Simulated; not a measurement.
# F11Hf2VNa, r2SCAN: a self-consistent calculation at fixed positions

Program: an electronic-structure code (development build), plane waves with its own PAW datasets. The cell is strained, with displaced atoms. It was generated, and needn't be a real material.

## Input

Lengths are in Å, energies in eV and positions fractional. Keys for the starting density, mixing and convergence are left out.

```yaml
crystal:
  lattice:
    - [4.421774, 3.350353, -0.102595]
    - [4.594817, -3.583458, -0.146209]
    - [3.560161, -0.131961, -7.1704]
  atoms:
    - { symbol: F, position: [0.267967, 0.268938, 0.887887] }
    - { symbol: F, position: [0.735009, 0.734126, 0.105924] }
    - { symbol: Hf, position: [0.507993, 0.499392, 0.770695] }
    - { symbol: Hf, position: [0.496386, 0.506009, 0.226981] }
    - { symbol: V, position: [0.992292, 0.993913, 0.50349] }
    - { symbol: F, position: [0.499762, 0.511678, 0.499957] }
    - { symbol: F, position: [0.228959, 0.813352, 0.693017] }
    - { symbol: F, position: [0.204083, 0.777964, 0.304001] }
    - { symbol: F, position: [0.772771, 0.207467, 0.3008] }
    - { symbol: F, position: [0.797839, 0.230817, 0.690245] }
    - { symbol: F, position: [0.327595, 0.675719, 0.998159] }
    - { symbol: F, position: [0.666662, 0.332184, 0.993861] }
    - { symbol: Na, position: [0.005805, 0.993016, 0.998872] }
    - { symbol: F, position: [0.258635, 0.251375, 0.345367] }
    - { symbol: F, position: [0.735794, 0.739098, 0.654141] }
kpoints:
  mp_grid: { grid: [4, 4, 3], shift: [0.0, 0.0, 0.0] }
magnetization:
  spin_polarized: false
scf:
  occupations: { method: tetrahedron }
  lower_state_search: "off"
hamiltonian:
  pseudopotentials: { kind: paw }
  xc: r2scan
basis:
  ecutwfc: 500
```

## Result

- Free energy: -44799.5881 eV per cell, -2986.6392 eV per atom (its zero depends on the PAW datasets)
- Valence electrons: 151
- k-points at the start of the run: 26
- Spin: not polarised

Electrons near each atom are the smooth valence density's integral over a sphere (radii in Å: F 0.96, Hf 1.40, V 1.40, Na 1.40). The spheres may overlap, only waves up to 11 Å⁻¹ are summed, and the values aren't ionic charges.

| Atom | Electrons |
|---|---|
| F 1 | 6.83 |
| F 2 | 6.84 |
| Hf 3 | 24.61 |
| Hf 4 | 24.42 |
| V 5 | 11.88 |
| F 6 | 6.77 |
| F 7 | 6.76 |
| F 8 | 6.76 |
| F 9 | 6.77 |
| F 10 | 6.77 |
| F 11 | 6.79 |
| F 12 | 6.79 |
| Na 13 | 8.42 |
| F 14 | 6.80 |
| F 15 | 6.86 |

Long-wave Fourier components of the smooth valence density, as its integral over the cell times exp(-iG·r), in electrons:

| h k l | d, Å | Re | Im |
|---|---|---|---|
| 0 0 1 | 7.069 | 3.44 | 0.73 |
| 0 1 0 | 5.332 | -33.8 | 1.77 |
| 1 0 0 | 5.125 | -34.6 | 0.61 |
| 0 1 1 | 5.123 | -12.3 | 0.02 |
| 1 0 1 | 4.888 | -14.5 | -0.85 |
| 1 1 1 | 4.480 | 2.53 | 0.58 |
| 1 1 0 | 3.980 | 75.3 | -2.50 |
| 0 1 -1 | 3.720 | -8.84 | -0.02 |
| 1 0 -1 | 3.668 | -6.13 | -0.36 |
| 1 1 2 | 3.615 | -24.8 | 1.57 |
| 0 0 2 | 3.535 | -22.6 | -0.82 |
| 0 1 2 | 3.513 | 58.9 | 1.09 |
| 1 -1 0 | 3.463 | 55.2 | -1.21 |
| 1 0 2 | 3.417 | 58.1 | -0.10 |

This state isn't known to be the ground state.
